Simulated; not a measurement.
# Ca2Ir2O6, a composed functional: a self-consistent calculation at fixed positions

Program: an electronic-structure code (development build), plane waves with its own PAW datasets. The cell is strained, with displaced atoms. It was generated, and needn't be a real material.

## Input

Lengths are in Å, energies in eV and positions fractional. Keys for the starting density, mixing and convergence are left out.

```yaml
crystal:
  lattice:
    - [3.104965, -0.000196, -0.000505]
    - [1.552791, -4.888863, 0.001728]
    - [0.001176, 0.002926, -7.22439]
  atoms:
    - { symbol: Ca, position: [0.234626, 0.497037, 0.009739] }
    - { symbol: Ca, position: [0.744339, 0.500531, 0.514526] }
    - { symbol: Ir, position: [0.992013, 0.003833, 0.76172] }
    - { symbol: Ir, position: [0.983072, 0.009431, 0.258495] }
    - { symbol: O, position: [0.915602, 0.167371, 0.011725] }
    - { symbol: O, position: [0.072577, 0.851906, 0.512273] }
    - { symbol: O, position: [0.6357, 0.727274, 0.803084] }
    - { symbol: O, position: [0.377502, 0.250725, 0.312314] }
    - { symbol: O, position: [0.624822, 0.750855, 0.198791] }
    - { symbol: O, position: [0.370349, 0.240547, 0.702122] }
kpoints:
  mp_grid: { grid: [6, 4, 3], shift: [0.0, 0.0, 0.5] }
magnetization:
  spin_polarized: false
scf:
  occupations: { method: fermi_dirac }
  lower_state_search: "off"
hamiltonian:
  pseudopotentials: { kind: paw }
  xc: { exchange: { slater: 0.18, pbe: 0.82 }, correlation: pbe }
basis:
  ecutwfc: 420
```

## Result

- Free energy: -30735.3966 eV per cell, -3073.5397 eV per atom (its zero depends on the PAW datasets)
- Energy extrapolated to zero smearing: -30735.3003 eV per cell
- Valence electrons: 90
- k-points at the start of the run: 38
- Spin: not polarised

Electrons near each atom are the smooth valence density's integral over a sphere (radii in Å: Ca 1.40, Ir 1.40, O 0.95). The spheres may overlap, only waves up to 11 Å⁻¹ are summed, and the values aren't ionic charges.

| Atom | Electrons |
|---|---|
| Ca 1 | 8.75 |
| Ca 2 | 8.70 |
| Ir 3 | 16.57 |
| Ir 4 | 16.61 |
| O 5 | 5.79 |
| O 6 | 5.77 |
| O 7 | 5.69 |
| O 8 | 5.74 |
| O 9 | 5.70 |
| O 10 | 5.74 |

Long-wave Fourier components of the smooth valence density, as its integral over the cell times exp(-iG·r), in electrons:

| h k l | d, Å | Re | Im |
|---|---|---|---|
| 0 0 1 | 7.224 | 0.14 | 0.42 |
| 0 1 0 | 4.889 | 17.0 | -1.60 |
| 0 1 -1 | 4.050 | 0.26 | -1.31 |
| 0 1 1 | 4.047 | -1.49 | -2.44 |
| 0 0 2 | 3.612 | -15.3 | 0.22 |
| 1 1 0 | 2.959 | 14.1 | 0.02 |
| 1 0 0 | 2.959 | 15.1 | 2.01 |
| 0 1 -2 | 2.906 | -25.2 | -2.58 |
| 0 1 2 | 2.904 | -24.0 | 3.01 |
| 1 0 1 | 2.739 | 0.93 | -2.19 |
| 1 1 1 | 2.739 | 0.66 | 2.35 |
| 1 1 -1 | 2.739 | -1.57 | 2.51 |
| 1 0 -1 | 2.738 | 0.86 | -2.68 |
| 0 2 0 | 2.444 | 6.60 | -2.23 |

This state isn't known to be the ground state.
